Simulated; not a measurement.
# CrTaO3, HSE06: a self-consistent calculation at fixed positions

Program: an electronic-structure code (development build), plane waves with its own PAW datasets. The cell is a known structure type with other elements put in, at an estimated volume. It was generated, and needn't be a real material.

## Input

Lengths are in Å, energies in eV and positions fractional. Keys for the starting density, mixing and convergence are left out.

```yaml
crystal:
  lattice:
    - [3.54559, 0.0, 0.0]
    - [0.0, 3.54559, 0.0]
    - [0.0, 0.0, 3.54559]
  atoms:
    - { symbol: Cr, position: [0.0, 0.0, 0.0], spin: 3.0 }
    - { symbol: Ta, position: [0.5, 0.5, 0.5], spin: 0.0 }
    - { symbol: O, position: [0.0, 0.5, 0.5], spin: 0.0 }
    - { symbol: O, position: [0.5, 0.0, 0.5], spin: 0.0 }
    - { symbol: O, position: [0.5, 0.5, 0.0], spin: 0.0 }
kpoints:
  mp_grid: { grid: [3, 3, 3], shift: [0, 0, 0] }
magnetization:
  spin_polarized: true
scf:
  occupations: { method: cold, width: 0.0107 }
hamiltonian:
  pseudopotentials: { kind: paw }
  xc: hse06
basis:
  ecutwfc: 420
```

## Result

The hybrid ran on the mesh above. Its free energy and density were then corrected to a 5×5×5 mesh, by adding the change that a PBE run showed between the two meshes.

- Free energy: -15008.2408 eV per cell, -3001.6482 eV per atom (its zero depends on the PAW datasets)
- Valence electrons: 45
- k-points at the start of the run: 4
- Spin: collinear
- Total spin moment of the cell: about 5.2 μB

Electrons near each atom are the smooth valence density's integral over a sphere (radii in Å: Cr 1.40, Ta 1.40, O 0.95). The spheres may overlap, only waves up to 11 Å⁻¹ are summed, and the values aren't ionic charges. The spin moments are the program's own, from other spheres that don't overlap.

| Atom | Electrons | Spin moment, μB |
|---|---|---|
| Cr 1 | 13.23 | 4.17 |
| Ta 2 | 14.63 | 0.03 |
| O 3 | 6.19 | 0.05 |
| O 4 | 6.19 | 0.05 |
| O 5 | 6.19 | 0.05 |

Long-wave Fourier components of the smooth valence density, as its integral over the cell times exp(-iG·r), in electrons:

| h k l | d, Å | Re | Im |
|---|---|---|---|
| 0 0 1 | 3.546 | -2.09 | 0.00 |
| 0 1 0 | 3.546 | -2.09 | 0.00 |
| 1 0 0 | 3.546 | -2.09 | 0.00 |
| 0 1 1 | 2.507 | 9.69 | 0.00 |
| 0 1 -1 | 2.507 | 9.69 | 0.00 |
| 1 0 1 | 2.507 | 9.69 | 0.00 |
| 1 0 -1 | 2.507 | 9.69 | 0.00 |
| 1 1 0 | 2.507 | 9.69 | 0.00 |
| 1 -1 0 | 2.507 | 9.69 | 0.00 |
| 1 1 1 | 2.047 | 13.1 | 0.00 |
| 1 1 -1 | 2.047 | 13.1 | 0.00 |
| 1 -1 1 | 2.047 | 13.1 | 0.00 |
| 1 -1 -1 | 2.047 | 13.1 | 0.00 |
| 0 0 2 | 1.773 | 16.6 | 0.00 |

This state isn't known to be the ground state. A hybrid can settle in a wrong state on a partly filled d or f shell, so these values are doubtful.
